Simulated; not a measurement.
# Ba3Yb4O9, PBE: a self-consistent calculation at fixed positions

Program: an electronic-structure code (development build), plane waves with its own PAW datasets. The cell matches entry 2002333 of the Crystallography Open Database, at 0.976 times its volume per atom.

## Input

Lengths are in Å, energies in eV and positions fractional. Keys for the starting density, mixing and convergence are left out.

```yaml
crystal:
  lattice:
    - [5.993529, 0.0, 0.0]
    - [-2.996765, 5.190553, 0.0]
    - [0.0, -3.460366, 8.219855]
  atoms:
    - { symbol: Ba, position: [0.0, 0.0, 0.0] }
    - { symbol: Ba, position: [0.1691, 0.3382, 0.5073] }
    - { symbol: Ba, position: [0.5853, 0.1706, 0.7559] }
    - { symbol: Yb, position: [0.4404, 0.8808, 0.3212] }
    - { symbol: Yb, position: [0.876, 0.752, 0.628] }
    - { symbol: Yb, position: [0.7443, 0.4886, 0.2329] }
    - { symbol: Yb, position: [0.3154, 0.6308, 0.9462] }
    - { symbol: O, position: [0.179, 0.214, 0.783] }
    - { symbol: O, position: [0.569, 0.748, 0.783] }
    - { symbol: O, position: [0.035, 0.604, 0.783] }
    - { symbol: O, position: [0.119, 0.739, 0.45] }
    - { symbol: O, position: [0.711, 0.83, 0.45] }
    - { symbol: O, position: [0.62, 0.331, 0.45] }
    - { symbol: O, position: [0.078, 0.494, 0.126] }
    - { symbol: O, position: [0.632, 0.71, 0.126] }
    - { symbol: O, position: [0.416, 0.048, 0.126] }
kpoints:
  mp_grid: { grid: [4, 4, 3], shift: [0.0, 0.5, 0.5] }
magnetization:
  spin_polarized: false
scf:
  occupations: { method: fermi_dirac }
  lower_state_search: "off"
hamiltonian:
  pseudopotentials: { kind: paw }
  xc: pbe
basis:
  ecutwfc: 420
```

## Result

- Free energy: -78156.8589 eV per cell, -4884.8037 eV per atom (its zero depends on the PAW datasets)
- Energy extrapolated to zero smearing: -78156.3814 eV per cell
- Valence electrons: 180
- k-points at the start of the run: 24
- Spin: not polarised

Electrons near each atom are the smooth valence density's integral over a sphere (radii in Å: Ba 1.40, Yb 1.40, O 0.95). The spheres may overlap, only waves up to 11 Å⁻¹ are summed, and the values aren't ionic charges.

| Atom | Electrons |
|---|---|
| Ba 1 | 7.54 |
| Ba 2 | 7.39 |
| Ba 3 | 7.43 |
| Yb 4 | 22.30 |
| Yb 5 | 22.39 |
| Yb 6 | 22.19 |
| Yb 7 | 22.48 |
| O 8 | 5.69 |
| O 9 | 5.69 |
| O 10 | 5.69 |
| O 11 | 5.69 |
| O 12 | 5.69 |
| O 13 | 5.69 |
| O 14 | 5.68 |
| O 15 | 5.68 |
| O 16 | 5.68 |

Long-wave Fourier components of the smooth valence density, as its integral over the cell times exp(-iG·r), in electrons:

| h k l | d, Å | Re | Im |
|---|---|---|---|
| 0 0 1 | 8.220 | -2.09 | -10.8 |
| 0 1 -1 | 5.079 | -11.4 | -6.38 |
| 1 0 0 | 5.079 | -11.4 | 6.38 |
| 1 -1 0 | 5.079 | -11.4 | -6.38 |
| 0 1 0 | 4.784 | -18.0 | 48.9 |
| 1 0 -1 | 4.784 | -18.0 | -48.9 |
| 1 -1 1 | 4.784 | -18.0 | 48.9 |
| 0 0 2 | 4.110 | -12.8 | 3.37 |
| 1 0 1 | 3.971 | 3.62 | 2.39 |
| 0 1 -2 | 3.971 | 3.62 | -2.39 |
| 1 -1 -1 | 3.971 | 3.62 | -2.39 |
| 0 1 1 | 3.575 | -16.1 | -1.17 |
| 1 0 -2 | 3.575 | -16.1 | 1.17 |
| 1 -1 2 | 3.575 | -16.1 | -1.17 |

This state isn't known to be the ground state.
